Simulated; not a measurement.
# Sr2Al8, a composed functional: a self-consistent calculation at fixed positions

Program: an electronic-structure code (development build), plane waves with its own PAW datasets. The cell is a crystal's, with a point defect. It was generated, and needn't be a real material.

## Input

Lengths are in Å, energies in eV and positions fractional. Keys for the starting density, mixing and convergence are left out.

```yaml
crystal:
  lattice:
    - [-0.377575, 8.518242, 0.143654]
    - [4.471666, -0.188787, -0.054073]
    - [2.208895, 1.945564, -5.899864]
  atoms:
    - { symbol: Sr, position: [0.371376, 0.252829, 0.502162] }
    - { symbol: Al, position: [0.874847, 0.262587, 0.491658] }
    - { symbol: Al, position: [0.126665, 0.751828, 0.502818] }
    - { symbol: Al, position: [0.62086, 0.745578, 0.504173] }
    - { symbol: Al, position: [0.194873, 0.394149, 0.208303] }
    - { symbol: Al, position: [0.701498, 0.399311, 0.208231] }
    - { symbol: Al, position: [0.304519, 0.606515, 0.785983] }
    - { symbol: Al, position: [0.799533, 0.61074, 0.793274] }
    - { symbol: Sr, position: [0.002366, 0.003065, 0.997353] }
    - { symbol: Al, position: [0.495457, 0.003274, 0.000751] }
kpoints:
  mp_grid: { grid: [3, 4, 3], shift: [0.0, 0.5, 0.0] }
magnetization:
  spin_polarized: false
scf:
  occupations: { method: fermi_dirac }
  lower_state_search: "off"
hamiltonian:
  pseudopotentials: { kind: paw }
  xc: { exchange: r2scan, correlation: pbesol }
basis:
  ecutwfc: 500
```

## Result

- Free energy: -11460.6625 eV per cell, -1146.0663 eV per atom (its zero depends on the PAW datasets)
- Energy extrapolated to zero smearing: -11460.5957 eV per cell
- Valence electrons: 44
- k-points at the start of the run: 18
- Spin: not polarised

Electrons near each atom are the smooth valence density's integral over a sphere (radii in Å: Sr 1.40, Al 1.40). The spheres may overlap, only waves up to 11 Å⁻¹ are summed, and the values aren't ionic charges.

| Atom | Electrons |
|---|---|
| Sr 1 | 8.37 |
| Al 2 | 1.92 |
| Al 3 | 2.05 |
| Al 4 | 2.01 |
| Al 5 | 2.13 |
| Al 6 | 2.15 |
| Al 7 | 2.23 |
| Al 8 | 2.09 |
| Sr 9 | 8.07 |
| Al 10 | 1.62 |

Long-wave Fourier components of the smooth valence density, as its integral over the cell times exp(-iG·r), in electrons:

| h k l | d, Å | Re | Im |
|---|---|---|---|
| 1 0 0 | 8.070 | 1.90 | -4.87 |
| 0 0 1 | 5.905 | -2.07 | 0.22 |
| 1 0 1 | 5.688 | 10.0 | 4.07 |
| 0 1 1 | 4.201 | 3.44 | 5.04 |
| 1 0 -1 | 4.183 | 8.54 | 3.78 |
| 0 1 0 | 4.142 | 3.04 | -5.07 |
| 2 0 0 | 4.035 | 3.07 | 4.89 |
| 1 -1 0 | 4.011 | 8.61 | -3.43 |
| 2 0 1 | 3.957 | 3.59 | -4.95 |
| 1 1 1 | 3.769 | 7.87 | -3.44 |
| 1 -1 -1 | 3.685 | 1.25 | 2.87 |
| 1 1 0 | 3.427 | 1.25 | 2.80 |
| 2 -1 0 | 3.216 | 1.33 | -0.33 |
| 1 0 2 | 3.104 | 1.19 | -2.96 |

This state isn't known to be the ground state.
